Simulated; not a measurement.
# Pd6P4Sm3, PBE: a self-consistent calculation at fixed positions

Program: an electronic-structure code (development build), plane waves with its own PAW datasets. The cell is a crystal's, with a point defect. It was generated, and needn't be a real material.

## Input

Lengths are in Å, energies in eV and positions fractional. Keys for the starting density, mixing and convergence are left out.

```yaml
crystal:
  lattice:
    - [-0.180787, 4.029276, -0.035749]
    - [8.016778, -2.361631, -0.111004]
    - [-1.644247, 2.155543, -7.956763]
  atoms:
    - { symbol: Pd, position: [0.000445, 0.711682, 0.679504] }
    - { symbol: Pd, position: [0.001976, 0.298338, 0.329562] }
    - { symbol: P, position: [0.162459, 0.342924, 0.970288] }
    - { symbol: P, position: [0.872137, 0.684456, 0.03219] }
    - { symbol: Pd, position: [0.370764, 0.592691, 0.866483] }
    - { symbol: Pd, position: [0.59125, 0.400786, 0.162523] }
    - { symbol: Sm, position: [0.185317, 0.660496, 0.320414] }
    - { symbol: Sm, position: [0.829974, 0.345007, 0.675186] }
    - { symbol: Pd, position: [0.500366, 0.510559, 0.492605] }
    - { symbol: Sm, position: [0.520473, 0.011947, 0.995214] }
    - { symbol: P, position: [0.341067, 0.09475, 0.400076] }
    - { symbol: P, position: [0.616014, 0.869137, 0.581469] }
    - { symbol: Pd, position: [0.795011, 0.938984, 0.278] }
kpoints:
  mp_grid: { grid: [5, 3, 3], shift: [0.5, 0.5, 0.0] }
magnetization:
  spin_polarized: false
scf:
  occupations: { method: fermi_dirac }
  lower_state_search: "off"
hamiltonian:
  pseudopotentials: { kind: paw }
  xc: pbe
basis:
  ecutwfc: 420
```

## Result

- Free energy: -69588.2238 eV per cell, -5352.9403 eV per atom (its zero depends on the PAW datasets)
- Energy extrapolated to zero smearing: -69586.9843 eV per cell
- Valence electrons: 176
- k-points at the start of the run: 23
- Spin: not polarised

Electrons near each atom are the smooth valence density's integral over a sphere (radii in Å: Pd 1.40, P 1.39, Sm 1.40). The spheres may overlap, only waves up to 11 Å⁻¹ are summed, and the values aren't ionic charges.

| Atom | Electrons |
|---|---|
| Pd 1 | 17.37 |
| Pd 2 | 17.47 |
| P 3 | 4.61 |
| P 4 | 4.55 |
| Pd 5 | 17.57 |
| Pd 6 | 17.51 |
| Sm 7 | 13.84 |
| Sm 8 | 13.74 |
| Pd 9 | 17.43 |
| Sm 10 | 13.59 |
| P 11 | 4.38 |
| P 12 | 4.36 |
| Pd 13 | 17.44 |

Long-wave Fourier components of the smooth valence density, as its integral over the cell times exp(-iG·r), in electrons:

| h k l | d, Å | Re | Im |
|---|---|---|---|
| 0 0 1 | 7.962 | -12.2 | -19.0 |
| 0 1 0 | 7.783 | -36.9 | 7.42 |
| 0 1 -1 | 6.125 | 30.2 | 10.8 |
| 0 1 1 | 5.136 | -4.79 | -13.6 |
| 0 0 2 | 3.981 | -18.3 | 8.81 |
| 1 -1 1 | 3.912 | 5.04 | -12.2 |
| 0 2 0 | 3.892 | 9.79 | 9.08 |
| 0 1 -2 | 3.825 | 6.15 | -5.09 |
| 1 -1 0 | 3.796 | -7.11 | 13.3 |
| 0 2 -1 | 3.765 | -9.31 | 6.28 |
| 1 0 0 | 3.729 | -4.67 | 10.3 |
| 1 0 1 | 3.688 | -11.8 | -3.33 |
| 1 -2 1 | 3.329 | 28.4 | -10.5 |
| 0 1 2 | 3.317 | -2.64 | -1.08 |

This state isn't known to be the ground state.
